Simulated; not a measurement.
# Pd5La, r2SCAN +U: a self-consistent calculation at fixed positions

Program: an electronic-structure code (development build), plane waves with its own PAW datasets. The cell matches entry 1522597 of the Crystallography Open Database, at 0.981 times its volume per atom.

## Input

Lengths are in Å, energies in eV and positions fractional. Keys for the starting density, mixing and convergence are left out.

```yaml
crystal:
  lattice:
    - [2.63317, 4.560779, 0.0]
    - [-2.63317, 4.560779, 0.0]
    - [0.0, 0.0, 4.402858]
  atoms:
    - { symbol: Pd, position: [0.3333, 0.3334, 0.0] }
    - { symbol: Pd, position: [0.6666, 0.6667, 0.0] }
    - { symbol: Pd, position: [0.5, 0.5, 0.5] }
    - { symbol: Pd, position: [0.5, 0.0, 0.5] }
    - { symbol: Pd, position: [0.0, 0.5, 0.5] }
    - { symbol: La, position: [0.0, 0.0, 0.0] }
kpoints:
  mp_grid: { grid: [4, 4, 4], shift: [0.0, 0.0, 0.5] }
magnetization:
  spin_polarized: false
scf:
  occupations: { method: fermi_dirac }
  lower_state_search: "off"
hamiltonian:
  pseudopotentials: { kind: paw }
  xc: r2scan
  hubbard:
    projectors: all-electron-ortho-atomic
    sites: [{ species: Pd, l: d, u_eff: 0.81 }]
basis:
  ecutwfc: 500
```

## Result

- Free energy: -41195.7834 eV per cell, -6865.9639 eV per atom (its zero depends on the PAW datasets)
- Energy extrapolated to zero smearing: -41195.6976 eV per cell
- Valence electrons: 101
- k-points at the start of the run: 14
- Spin: not polarised

Electrons near each atom are the smooth valence density's integral over a sphere (radii in Å: Pd 1.40, La 1.40). The spheres may overlap, only waves up to 11 Å⁻¹ are summed, and the values aren't ionic charges.

| Atom | Electrons |
|---|---|
| Pd 1 | 17.51 |
| Pd 2 | 17.51 |
| Pd 3 | 17.53 |
| Pd 4 | 17.52 |
| Pd 5 | 17.52 |
| La 6 | 8.16 |

Eigenvalues of the Hubbard occupation matrices (for one spin):

- Pd 1 4d: 0.93 0.93 0.95 0.95 0.95
- Pd 2 4d: 0.93 0.93 0.95 0.95 0.95
- Pd 3 4d: 0.93 0.93 0.93 0.95 0.97
- Pd 4 4d: 0.93 0.93 0.93 0.95 0.97
- Pd 5 4d: 0.93 0.93 0.93 0.95 0.97

Long-wave Fourier components of the smooth valence density, as the integral over the cell of the density times exp(-iG·r), in electrons:

| h k l | d, Å | Re | Im |
|---|---|---|---|
| 0 1 0 | 4.561 | -22.9 | 0.00 |
| 1 0 0 | 4.561 | -22.9 | 0.00 |
| 1 1 0 | 4.561 | -22.9 | 0.00 |
| 0 0 1 | 4.403 | -8.00 | 0.00 |
| 0 1 1 | 3.168 | 4.32 | 0.00 |
| 0 1 -1 | 3.168 | 4.32 | 0.00 |
| 1 0 1 | 3.168 | 4.32 | 0.00 |
| 1 0 -1 | 3.168 | 4.32 | 0.00 |
| 1 1 1 | 3.168 | 4.33 | 0.00 |
| 1 1 -1 | 3.168 | 4.33 | 0.00 |
| 1 -1 0 | 2.633 | 13.3 | 0.01 |
| 1 2 0 | 2.633 | 13.3 | -0.01 |
| 2 1 0 | 2.633 | 13.3 | 0.01 |
| 0 2 0 | 2.280 | 19.8 | 0.01 |

This state isn't known to be the ground state.
